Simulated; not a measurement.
# In2Li2O4, PBE: a self-consistent calculation at fixed positions

Program: an electronic-structure code (development build), plane waves with its own PAW datasets. The cell matches entry 1538284 of the Crystallography Open Database, at 1.014 times its volume per atom.

## Input

Lengths are in Å, energies in eV and positions fractional. Keys for the starting density, mixing and convergence are left out.

```yaml
crystal:
  lattice:
    - [0.0, 4.398227, 0.0]
    - [4.398227, 0.0, 0.0]
    - [2.199114, 2.199114, -4.695595]
  atoms:
    - { symbol: In, position: [0.0, 0.0, 0.0] }
    - { symbol: In, position: [0.75, 0.25, 0.5] }
    - { symbol: Li, position: [0.5, 0.5, 0.0] }
    - { symbol: Li, position: [0.25, 0.75, 0.5] }
    - { symbol: O, position: [0.25, 0.25, 0.5] }
    - { symbol: O, position: [0.0, 0.5, 0.0] }
    - { symbol: O, position: [0.5, 0.0, 0.0] }
    - { symbol: O, position: [0.75, 0.75, 0.5] }
kpoints:
  mp_grid: { grid: [5, 5, 4], shift: [0.5, 0.5, 0.5] }
magnetization:
  spin_polarized: false
scf:
  occupations: { method: fermi_dirac, width: 0.0512 }
  lower_state_search: "off"
hamiltonian:
  pseudopotentials: { kind: paw }
  xc: pbe
basis:
  ecutwfc: 420
```

## Result

- Free energy: -13878.2311 eV per cell, -1734.7789 eV per atom (its zero depends on the PAW datasets)
- Energy extrapolated to zero smearing: -13878.2311 eV per cell
- Valence electrons: 56
- k-points at the start of the run: 30
- Spin: not polarised

Electrons near each atom are the smooth valence density's integral over a sphere (radii in Å: In 1.40, Li 1.40, O 0.95). The spheres may overlap, only waves up to 11 Å⁻¹ are summed, and the values aren't ionic charges.

| Atom | Electrons |
|---|---|
| In 1 | 11.51 |
| In 2 | 11.51 |
| Li 3 | 2.98 |
| Li 4 | 2.98 |
| O 5 | 5.63 |
| O 6 | 5.63 |
| O 7 | 5.63 |
| O 8 | 5.63 |

Long-wave Fourier components of the smooth valence density, as its integral over the cell times exp(-iG·r), in electrons:

| h k l | d, Å | Re | Im |
|---|---|---|---|
| 0 1 0 | 3.983 | 6.96 | -6.96 |
| 0 1 1 | 3.983 | 6.96 | 6.96 |
| 1 0 0 | 3.983 | 6.96 | 6.96 |
| 1 0 1 | 3.983 | 6.96 | -6.96 |
| 1 1 0 | 2.593 | 0.43 | 0.00 |
| 1 1 2 | 2.593 | 0.43 | 0.00 |
| 1 -1 1 | 2.593 | 0.43 | 0.00 |
| 1 -1 -1 | 2.593 | 0.43 | 0.00 |
| 0 1 2 | 2.550 | 4.72 | -4.72 |
| 0 1 -1 | 2.550 | 4.72 | 4.72 |
| 1 0 2 | 2.550 | 4.72 | 4.72 |
| 1 0 -1 | 2.550 | 4.72 | -4.72 |
| 0 0 2 | 2.348 | 29.9 | 0.00 |
| 0 2 1 | 2.199 | 27.7 | 0.00 |

This state isn't known to be the ground state.
